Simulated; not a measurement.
# Si2ErPd2, PBE: a self-consistent calculation at fixed positions

Program: an electronic-structure code (development build), plane waves with its own PAW datasets. The cell is strained, with displaced atoms. It was generated, and needn't be a real material.

## Input

Lengths are in Å, energies in eV and positions fractional. Keys for the starting density, mixing and convergence are left out.

```yaml
crystal:
  lattice:
    - [0.012489, 4.1356, -0.02622]
    - [4.184381, 0.012489, -0.01087]
    - [2.111589, 2.105773, -5.153738]
  atoms:
    - { symbol: Si, position: [0.340351, 0.38435, 0.233864] }
    - { symbol: Si, position: [0.626661, 0.58779, 0.732075] }
    - { symbol: Er, position: [0.020212, 0.029806, 0.991048] }
    - { symbol: Pd, position: [0.764051, 0.303685, 0.536153] }
    - { symbol: Pd, position: [0.308177, 0.739672, 0.510399] }
kpoints:
  mp_grid: { grid: [5, 5, 4], shift: [0.0, 0.5, 0.5] }
magnetization:
  spin_polarized: false
scf:
  occupations: { method: fermi_dirac }
  lower_state_search: "off"
hamiltonian:
  pseudopotentials: { kind: paw }
  xc: pbe
basis:
  ecutwfc: 420
```

## Result

- Free energy: -27304.8908 eV per cell, -5460.9782 eV per atom (its zero depends on the PAW datasets)
- Energy extrapolated to zero smearing: -27304.5848 eV per cell
- Valence electrons: 66
- k-points at the start of the run: 50
- Spin: not polarised

Electrons near each atom are the smooth valence density's integral over a sphere (radii in Å: Si 1.40, Er 1.40, Pd 1.40). The spheres may overlap, only waves up to 11 Å⁻¹ are summed, and the values aren't ionic charges.

| Atom | Electrons |
|---|---|
| Si 1 | 3.43 |
| Si 2 | 4.94 |
| Er 3 | 19.96 |
| Pd 4 | 17.86 |
| Pd 5 | 17.63 |

Long-wave Fourier components of the smooth valence density, as the integral over the cell of the density times exp(-iG·r), in electrons:

| h k l | d, Å | Re | Im |
|---|---|---|---|
| 0 0 1 | 5.135 | -11.7 | 5.53 |
| 0 1 1 | 3.882 | 21.8 | -4.81 |
| 0 1 0 | 3.868 | 7.95 | -2.65 |
| 1 0 1 | 3.853 | 15.3 | -2.38 |
| 1 0 0 | 3.820 | 10.5 | -1.51 |
| 1 1 1 | 2.950 | -4.02 | 8.16 |
| 1 -1 0 | 2.933 | -5.27 | 2.83 |
| 0 1 2 | 2.656 | 7.60 | 2.52 |
| 1 0 2 | 2.653 | 14.6 | -0.13 |
| 0 1 -1 | 2.643 | 16.2 | -3.17 |
| 1 0 -1 | 2.621 | 18.5 | -2.76 |
| 1 1 2 | 2.572 | 28.2 | -14.8 |
| 0 0 2 | 2.567 | 30.7 | -4.66 |
| 1 -1 1 | 2.552 | 32.0 | -3.00 |

This state isn't known to be the ground state. Spin polarisation was switched off, and a magnetic state may lie much lower.
